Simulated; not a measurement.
# Bi4Br4S4, PBE: a self-consistent calculation at fixed positions

Program: an electronic-structure code (development build), plane waves with its own PAW datasets. The cell is a crystal's, with a point defect. It was generated, and needn't be a real material.

## Input

Lengths are in Å, energies in eV and positions fractional. Keys for the starting density, mixing and convergence are left out.

```yaml
crystal:
  lattice:
    - [8.101283, -0.007265, 0.068777]
    - [-0.008787, 9.536203, 0.095814]
    - [0.034388, 0.03961, 4.086934]
  atoms:
    - { symbol: Bi, position: [0.114453, 0.131534, 0.228812] }
    - { symbol: Br, position: [0.864502, 0.856923, 0.73959] }
    - { symbol: Bi, position: [0.637888, 0.377713, 0.232989] }
    - { symbol: Bi, position: [0.304096, 0.631843, 0.813905] }
    - { symbol: S, position: [0.765885, 0.028539, 0.260773] }
    - { symbol: S, position: [0.187563, 0.941359, 0.797525] }
    - { symbol: S, position: [0.300988, 0.477399, 0.211829] }
    - { symbol: S, position: [0.692271, 0.537462, 0.711016] }
    - { symbol: Br, position: [0.486128, 0.798179, 0.21686] }
    - { symbol: Br, position: [0.524493, 0.173918, 0.740562] }
    - { symbol: Bi, position: [0.971205, 0.694295, 0.254749] }
    - { symbol: Br, position: [0.033562, 0.275747, 0.743151] }
kpoints:
  mp_grid: { grid: [3, 2, 5], shift: [0.0, 0.0, 0.0] }
magnetization:
  spin_polarized: false
scf:
  occupations: { method: methfessel_paxton, width: 0.0209 }
  lower_state_search: "off"
hamiltonian:
  pseudopotentials: { kind: paw }
  xc: pbe
total_charge: -1
basis:
  ecutwfc: 420
```

## Result

- Free energy: -64316.8680 eV per cell, -5359.7390 eV per atom (its zero depends on the PAW datasets)
- Energy extrapolated to zero smearing: -64316.8681 eV per cell
- Valence electrons: 113
- k-points at the start of the run: 16
- Spin: not polarised

Electrons near each atom are the smooth valence density's integral over a sphere (radii in Å: Bi 1.40, Br 1.40, S 1.32). The spheres may overlap, only waves up to 11 Å⁻¹ are summed, and the values aren't ionic charges.

| Atom | Electrons |
|---|---|
| Bi 1 | 12.83 |
| Br 2 | 6.13 |
| Bi 3 | 12.73 |
| Bi 4 | 13.01 |
| S 5 | 5.09 |
| S 6 | 5.26 |
| S 7 | 5.59 |
| S 8 | 5.33 |
| Br 9 | 6.09 |
| Br 10 | 6.06 |
| Bi 11 | 12.78 |
| Br 12 | 6.31 |

Long-wave Fourier components of the smooth valence density, as its integral over the cell times exp(-iG·r), in electrons:

| h k l | d, Å | Re | Im |
|---|---|---|---|
| 0 1 0 | 9.535 | -7.01 | 4.08 |
| 1 0 0 | 8.100 | 6.80 | -4.81 |
| 1 -1 0 | 6.180 | 8.70 | -6.01 |
| 1 1 0 | 6.167 | 18.1 | 3.13 |
| 0 2 0 | 4.767 | -7.35 | -12.6 |
| 1 -2 0 | 4.112 | 10.7 | 12.0 |
| 1 2 0 | 4.105 | -26.1 | -10.2 |
| 0 0 1 | 4.086 | 7.19 | -12.3 |
| 2 0 0 | 4.050 | 0.53 | -10.4 |
| 0 1 1 | 3.783 | -7.62 | 1.88 |
| 2 -1 0 | 3.731 | 31.1 | -3.01 |
| 0 1 -1 | 3.729 | 4.55 | 1.92 |
| 2 1 0 | 3.725 | -19.8 | -4.95 |
| 1 0 1 | 3.673 | 6.28 | -12.7 |

This state isn't known to be the ground state.
